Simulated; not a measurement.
# GaF4, a composed functional: a self-consistent calculation at fixed positions

Program: an electronic-structure code (development build), plane waves with its own PAW datasets. The cell is a known structure type with other elements put in, at an estimated volume. It was generated, and needn't be a real material.

## Input

Lengths are in Å, energies in eV and positions fractional. Keys for the starting density, mixing and convergence are left out.

```yaml
crystal:
  lattice:
    - [-2.781145, 2.781145, 2.781145]
    - [2.781145, -2.781145, 2.781145]
    - [2.781145, 2.781145, -2.781145]
  atoms:
    - { symbol: Ga, position: [0.0, 0.0, 0.0] }
    - { symbol: F, position: [0.344, 0.344, 0.344] }
    - { symbol: F, position: [0.656, 0.0, 0.0] }
    - { symbol: F, position: [0.0, 0.0, 0.656] }
    - { symbol: F, position: [0.0, 0.656, 0.0] }
kpoints:
  mp_grid: { grid: [5, 5, 5], shift: [0.0, 0.0, 0.0] }
magnetization:
  spin_polarized: false
scf:
  occupations: { method: fermi_dirac }
  lower_state_search: "off"
hamiltonian:
  pseudopotentials: { kind: paw }
  xc:
    exchange: { pbe: { weight: 1.0, kappa: 0.714, mu: 0.2572 } }
    correlation: pbe
basis:
  ecutwfc: 420
```

## Result

- Free energy: -7039.0024 eV per cell, -1407.8005 eV per atom (its zero depends on the PAW datasets)
- Energy extrapolated to zero smearing: -7038.8621 eV per cell
- Valence electrons: 41
- k-points at the start of the run: 10
- Spin: not polarised

Electrons near each atom are the smooth valence density's integral over a sphere (radii in Å: Ga 1.40, F 0.96). The spheres may overlap, only waves up to 11 Å⁻¹ are summed, and the values aren't ionic charges.

| Atom | Electrons |
|---|---|
| Ga 1 | 15.57 |
| F 2 | 6.70 |
| F 3 | 6.70 |
| F 4 | 6.70 |
| F 5 | 6.70 |

Long-wave Fourier components of the smooth valence density, as its integral over the cell times exp(-iG·r), in electrons:

| h k l | d, Å | Re | Im |
|---|---|---|---|
| 0 0 1 | 3.933 | 15.3 | 0.00 |
| 0 1 0 | 3.933 | 15.3 | 0.00 |
| 0 1 -1 | 3.933 | 15.3 | 0.00 |
| 1 0 0 | 3.933 | 15.3 | 0.00 |
| 1 0 -1 | 3.933 | 15.3 | 0.00 |
| 1 -1 0 | 3.933 | 15.3 | 0.00 |
| 1 1 -1 | 2.781 | -2.92 | 0.00 |
| 1 -1 1 | 2.781 | -2.92 | 0.00 |
| 1 -1 -1 | 2.781 | -2.92 | 0.00 |
| 0 1 1 | 2.271 | 5.48 | 11.7 |
| 0 1 -2 | 2.271 | 5.48 | 11.7 |
| 0 2 -1 | 2.271 | 5.48 | -11.7 |
| 1 0 1 | 2.271 | 5.48 | 11.7 |
| 1 1 0 | 2.271 | 5.48 | 11.7 |

This state isn't known to be the ground state.
